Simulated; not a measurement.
# O3CrPr, r2SCAN with spin-orbit coupling: a self-consistent calculation at fixed positions

Program: an electronic-structure code (development build), plane waves with its own PAW datasets. The cell is a crystal's, with a point defect. It was generated, and needn't be a real material.

## Input

Lengths are in Å, energies in eV and positions fractional. Keys for the starting density, mixing and convergence are left out.

```yaml
crystal:
  lattice:
    - [3.944383, -0.025496, 0.016443]
    - [-0.025496, 3.935644, -0.057498]
    - [0.016443, -0.057498, 3.963162]
  atoms:
    - { symbol: O, position: [0.455464, 0.50158, 0.046467] }
    - { symbol: Cr, position: [0.981822, 0.485699, 0.521434], spin: 3, spin_axis: [0.00415, -0.01451, 0.99989] }
    - { symbol: O, position: [0.464632, 0.936621, 0.525669] }
    - { symbol: Pr, position: [0.058751, 0.004699, 0.01694], spin: -2, spin_axis: [0.00415, -0.01451, 0.99989] }
    - { symbol: O, position: [0.558706, 0.603224, 0.559142] }
kpoints:
  mp_grid: { grid: [5, 5, 5], shift: [0.0, 0.0, 0.0] }
magnetization:
  noncollinear: true
  spin_orbit: true
scf:
  occupations: { method: fermi_dirac }
hamiltonian:
  pseudopotentials: { kind: paw_fr }
  xc: r2scan
basis:
  ecutwfc: 500
```

## Result

- Free energy: -12015.4723 eV per cell, -2403.0945 eV per atom (its zero depends on the PAW datasets)
- Energy extrapolated to zero smearing: -12015.4212 eV per cell
- Valence electrons: 45
- k-points at the start of the run: 125
- Spin: spinor wavefunctions
- Total spin moment of the cell: about (0.0, 0.0, 1.6) μB

Electrons near each atom are the smooth valence density's integral over a sphere (radii in Å: O 0.95, Cr 1.40, Pr 1.40). The spheres may overlap, only waves up to 11 Å⁻¹ are summed, and the values aren't ionic charges. The spin moments are the program's own, under a smooth weight round each atom that overlaps its neighbours', so an atom can show some of a neighbour's spin and they needn't add up to the total.

| Atom | Electrons | Spin moment (x, y, z), μB |
|---|---|---|
| O 1 | 5.55 | 0.00, 0.00, -0.03 |
| Cr 2 | 13.90 | 0.01, -0.04, 3.12 |
| O 3 | 5.80 | 0.00, 0.00, 0.06 |
| Pr 4 | 10.59 | -0.01, 0.03, -1.83 |
| O 5 | 5.91 | 0.00, 0.00, 0.20 |

Long-wave Fourier components of the smooth valence density, as its integral over the cell times exp(-iG·r), in electrons:

| h k l | d, Å | Re | Im |
|---|---|---|---|
| 0 0 1 | 3.962 | -7.72 | 1.76 |
| 1 0 0 | 3.944 | 3.63 | -2.28 |
| 0 1 0 | 3.934 | -7.65 | 3.68 |
| 0 1 -1 | 2.833 | 10.3 | -2.07 |
| 1 0 1 | 2.806 | -1.60 | -4.69 |
| 1 -1 0 | 2.803 | -0.25 | 1.00 |
| 1 0 -1 | 2.784 | 0.51 | -4.38 |
| 1 1 0 | 2.768 | -1.21 | -8.46 |
| 0 1 1 | 2.752 | 7.87 | -4.19 |
| 1 -1 1 | 2.317 | 14.6 | -3.05 |
| 1 1 -1 | 2.285 | 13.3 | 7.98 |
| 1 -1 -1 | 2.260 | 14.5 | 0.41 |
| 1 1 1 | 2.253 | 16.4 | 3.66 |
| 0 0 2 | 1.981 | 16.0 | -6.80 |

This state isn't known to be the ground state. An open f shell has many self-consistent states, and a run often ends in a higher one.
